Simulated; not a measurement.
# F6GeZn, PBE: a self-consistent calculation at fixed positions

Program: an electronic-structure code (development build), plane waves with its own PAW datasets. The cell is disordered. It was generated, and needn't be a real material.

## Input

Lengths are in Å, energies in eV and positions fractional. Keys for the starting density, mixing and convergence are left out.

```yaml
crystal:
  lattice:
    - [4.452666, 0.418769, 0.203291]
    - [0.365723, 4.933108, -1.187157]
    - [-0.537281, -0.196122, 4.841901]
  atoms:
    - { symbol: F, position: [0.758652, 0.356936, 0.135696] }
    - { symbol: F, position: [0.796752, 0.721098, 0.747614] }
    - { symbol: F, position: [0.001345, 0.066993, 0.823422] }
    - { symbol: F, position: [0.891392, 0.241472, 0.498153] }
    - { symbol: F, position: [0.086128, 0.477511, 0.949126] }
    - { symbol: F, position: [0.916725, 0.822122, 0.395316] }
    - { symbol: Ge, position: [0.35063, 0.480931, 0.506232] }
    - { symbol: Zn, position: [0.401986, 0.875626, 0.14107] }
kpoints:
  mp_grid: { grid: [4, 4, 4], shift: [0.5, 0.5, 0.5] }
magnetization:
  spin_polarized: false
scf:
  occupations: { method: cold, width: 0.0867 }
  lower_state_search: "off"
hamiltonian:
  pseudopotentials: { kind: paw }
  xc: pbe
basis:
  ecutwfc: 420
```

## Result

- Free energy: -12449.4877 eV per cell, -1556.1860 eV per atom (its zero depends on the PAW datasets)
- Energy extrapolated to zero smearing: -12449.4861 eV per cell
- Valence electrons: 68
- k-points at the start of the run: 32
- Spin: not polarised

Electrons near each atom are the smooth valence density's integral over a sphere (radii in Å: F 0.96, Ge 1.40, Zn 1.40). The spheres may overlap, only waves up to 11 Å⁻¹ are summed, and the values aren't ionic charges.

| Atom | Electrons |
|---|---|
| F 1 | 6.50 |
| F 2 | 6.52 |
| F 3 | 6.45 |
| F 4 | 6.51 |
| F 5 | 6.51 |
| F 6 | 6.53 |
| Ge 7 | 12.11 |
| Zn 8 | 10.51 |

Long-wave Fourier components of the smooth valence density, as its integral over the cell times exp(-iG·r), in electrons:

| h k l | d, Å | Re | Im |
|---|---|---|---|
| 0 1 0 | 4.839 | -6.91 | 2.84 |
| 0 0 1 | 4.681 | -3.49 | -1.99 |
| 1 0 0 | 4.423 | 9.52 | 1.47 |
| 0 1 -1 | 3.943 | 5.33 | 4.41 |
| 1 1 0 | 3.516 | 5.45 | -1.67 |
| 1 0 -1 | 3.260 | 2.31 | -10.2 |
| 1 0 1 | 3.172 | -1.60 | 9.75 |
| 1 1 -1 | 3.165 | -3.45 | -11.0 |
| 1 -1 0 | 3.061 | 0.82 | 9.64 |
| 0 1 1 | 2.983 | 7.07 | -0.27 |
| 1 -1 1 | 2.763 | -19.8 | 8.82 |
| 1 1 1 | 2.555 | -12.8 | -17.5 |
| 0 2 -1 | 2.437 | -11.8 | 0.19 |
| 0 2 0 | 2.419 | 2.85 | 13.3 |

This state isn't known to be the ground state.
